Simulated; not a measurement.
# OsOHCl, r2SCAN: a self-consistent calculation at fixed positions

Program: an electronic-structure code (development build), plane waves with its own PAW datasets. The system is an isolated atom, molecule or cluster in a periodic box.

## Input

Lengths are in Å, energies in eV and positions fractional. Keys for the starting density, mixing and convergence are left out.

```yaml
crystal:
  lattice:
    - [12.566687, 0.0, 0.0]
    - [0.0, 12.566687, 0.0]
    - [0.0, 0.0, 12.566687]
  atoms:
    - { symbol: Os, position: [0.5, 0.5, 0.5], spin: 2 }
    - { symbol: O, position: [0.639133294, 0.5, 0.596521013] }
    - { symbol: H, position: [0.626025171, 0.5, 0.67265463] }
    - { symbol: Cl, position: [0.342889523, 0.5, 0.608992333] }
kpoints:
  mp_grid: { grid: [1, 1, 1], shift: [0.0, 0.0, 0.0] }
magnetization:
  spin_polarized: true
scf:
  occupations: { method: fermi_dirac, width: 0.0237 }
hamiltonian:
  pseudopotentials: { kind: paw }
  xc: r2scan
basis:
  ecutwfc: 500
```

## Result

- Free energy: -13059.8702 eV per cell, -3264.9676 eV per atom (its zero depends on the PAW datasets)
- Energy extrapolated to zero smearing: -13059.8702 eV per cell
- Valence electrons: 30
- k-points at the start of the run: 1
- Spin: collinear
- Total spin moment of the cell: about 4.0 μB

Electrons near each atom are the smooth valence density's integral over a sphere (radii in Å: Os 1.40, O 0.95, H 0.66, Cl 1.28). The spheres may overlap, only waves up to 11 Å⁻¹ are summed, and the values aren't ionic charges. The spin moments are the program's own, from other spheres that don't overlap.

| Atom | Electrons | Spin moment, μB |
|---|---|---|
| Os 1 | 14.17 | 2.16 |
| O 2 | 5.74 | 0.09 |
| H 3 | 1.03 | 0.00 |
| Cl 4 | 6.15 | 0.16 |

Long-wave Fourier components of the smooth valence density, as its integral over the cell times exp(-iG·r), in electrons:

| h k l | d, Å | Re | Im |
|---|---|---|---|
| 0 0 1 | 12.567 | -26.0 | 8.65 |
| 0 1 0 | 12.567 | -28.9 | 0.00 |
| 1 0 0 | 12.567 | -23.4 | -0.43 |
| 0 1 1 | 8.886 | 25.0 | -8.36 |
| 0 1 -1 | 8.886 | 25.0 | 8.36 |
| 1 0 1 | 8.886 | 21.2 | -4.90 |
| 1 0 -1 | 8.886 | 20.5 | 5.22 |
| 1 1 0 | 8.886 | 22.6 | 0.30 |
| 1 -1 0 | 8.886 | 22.6 | 0.30 |
| 1 1 1 | 7.255 | -20.4 | 4.83 |
| 1 1 -1 | 7.255 | -19.9 | -4.97 |
| 1 -1 1 | 7.255 | -20.4 | 4.83 |
| 1 -1 -1 | 7.255 | -19.9 | -4.97 |
| 0 0 2 | 6.283 | 16.6 | -12.2 |

This state isn't known to be the ground state.
